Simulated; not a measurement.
# B2HgS4, PBE: a self-consistent calculation at fixed positions

Program: an electronic-structure code (development build), plane waves with its own PAW datasets. The cell is a known structure type with other elements put in, at an estimated volume. It was generated, and needn't be a real material.

## Input

Lengths are in Å, energies in eV and positions fractional. Keys for the starting density, mixing and convergence are left out.

```yaml
crystal:
  lattice:
    - [0.0, 5.29133, 0.0]
    - [5.29133, 0.0, 0.0]
    - [2.645665, 2.645665, -4.779848]
  atoms:
    - { symbol: B, position: [0.5, 0.5, 0.0] }
    - { symbol: B, position: [0.75, 0.25, 0.5] }
    - { symbol: Hg, position: [0.0, 0.0, 0.0] }
    - { symbol: S, position: [0.4, 0.41, 0.72] }
    - { symbol: S, position: [0.59, 0.12, 0.28] }
    - { symbol: S, position: [0.88, 0.87, 0.72] }
    - { symbol: S, position: [0.13, 0.6, 0.28] }
kpoints:
  mp_grid: { grid: [4, 4, 4], shift: [0.0, 0.0, 0.0] }
magnetization:
  spin_polarized: false
scf:
  occupations: { method: fermi_dirac }
  lower_state_search: "off"
hamiltonian:
  pseudopotentials: { kind: paw }
  xc: pbe
basis:
  ecutwfc: 420
```

## Result

- Free energy: -17732.5196 eV per cell, -2533.2171 eV per atom (its zero depends on the PAW datasets)
- Energy extrapolated to zero smearing: -17732.5196 eV per cell
- Valence electrons: 50
- k-points at the start of the run: 14
- Spin: not polarised

Electrons near each atom are the smooth valence density's integral over a sphere (radii in Å: B 1.15, Hg 1.40, S 1.32). The spheres may overlap, only waves up to 11 Å⁻¹ are summed, and the values aren't ionic charges.

| Atom | Electrons |
|---|---|
| B 1 | 2.34 |
| B 2 | 2.40 |
| Hg 3 | 18.88 |
| S 4 | 5.30 |
| S 5 | 5.30 |
| S 6 | 5.30 |
| S 7 | 5.30 |

Long-wave Fourier components of the smooth valence density, as its integral over the cell times exp(-iG·r), in electrons:

| h k l | d, Å | Re | Im |
|---|---|---|---|
| 0 0 1 | 4.780 | 13.0 | 0.00 |
| 0 1 0 | 4.630 | 13.1 | -1.56 |
| 0 1 1 | 4.630 | 13.1 | 1.56 |
| 1 0 0 | 4.630 | 13.1 | 1.56 |
| 1 0 1 | 4.630 | 13.1 | -1.56 |
| 1 1 1 | 3.741 | 14.6 | 0.00 |
| 1 -1 0 | 3.741 | 14.6 | 0.00 |
| 1 1 0 | 2.946 | 14.7 | 9.73 |
| 1 1 2 | 2.946 | 14.7 | -9.73 |
| 1 -1 1 | 2.946 | 14.7 | 9.73 |
| 1 -1 -1 | 2.946 | 14.7 | -9.73 |
| 0 1 2 | 2.730 | 11.2 | -0.97 |
| 0 1 -1 | 2.730 | 11.2 | 0.97 |
| 1 0 2 | 2.730 | 11.2 | 0.97 |

This state isn't known to be the ground state.
